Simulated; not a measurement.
# B2Tm, a composed functional: a self-consistent calculation at fixed positions

Program: an electronic-structure code (development build), plane waves with its own PAW datasets. The cell matches entry 1510846 of the Crystallography Open Database, at 1.046 times its volume per atom.

## Input

Lengths are in Å, energies in eV and positions fractional. Keys for the starting density, mixing and convergence are left out.

```yaml
crystal:
  lattice:
    - [1.653334, 2.863654, 0.0]
    - [-1.653334, 2.863654, 0.0]
    - [0.0, 0.0, 3.804095]
  atoms:
    - { symbol: B, position: [0.3333, 0.3334, 0.5] }
    - { symbol: B, position: [0.6666, 0.6667, 0.5] }
    - { symbol: Tm, position: [0.0, 0.0, 0.0] }
kpoints:
  mp_grid: { grid: [4, 4, 3], shift: [0, 0, 0] }
magnetization:
  spin_polarized: false
scf:
  occupations: { method: gaussian, width: 0.123 }
hamiltonian:
  pseudopotentials: { kind: paw }
  xc:
    exchange: hjs_pbesol
    correlation: pbesol
    exx: { coeff: 0.177, omega: 0.293 }
basis:
  ecutwfc: 420
```

## Result

The hybrid ran on the mesh above. Its free energy and density were then corrected to a 6×6×5 mesh, by adding the change that a PBEsol run showed between the two meshes.

- Free energy: -13122.6884 eV per cell, -4374.2295 eV per atom (its zero depends on the PAW datasets)
- Valence electrons: 29
- k-points at the start of the run: 14
- Spin: not polarised

Electrons near each atom are the smooth valence density's integral over a sphere (radii in Å: B 1.15, Tm 1.40). The spheres may overlap, only waves up to 11 Å⁻¹ are summed, and the values aren't ionic charges.

| Atom | Electrons |
|---|---|
| B 1 | 2.89 |
| B 2 | 2.89 |
| Tm 3 | 21.03 |

Long-wave Fourier components of the smooth valence density, as its integral over the cell times exp(-iG·r), in electrons:

| h k l | d, Å | Re | Im |
|---|---|---|---|
| 0 0 1 | 3.804 | 14.0 | 0.00 |
| 0 1 0 | 2.864 | 13.9 | 0.00 |
| 1 0 0 | 2.864 | 13.9 | 0.00 |
| 1 1 0 | 2.864 | 13.9 | 0.00 |
| 0 1 1 | 2.288 | 13.8 | 0.00 |
| 0 1 -1 | 2.288 | 13.8 | 0.00 |
| 1 0 1 | 2.288 | 13.8 | 0.00 |
| 1 0 -1 | 2.288 | 13.8 | 0.00 |
| 1 1 1 | 2.288 | 13.8 | 0.00 |
| 1 1 -1 | 2.288 | 13.8 | 0.00 |
| 0 0 2 | 1.902 | 11.6 | 0.00 |
| 1 -1 0 | 1.653 | 9.50 | 0.00 |
| 2 1 0 | 1.653 | 9.48 | 0.00 |
| 1 2 0 | 1.653 | 9.48 | 0.00 |

A later search on this cell and these settings reached a state 152 meV per atom lower, so the state above isn't the ground state.
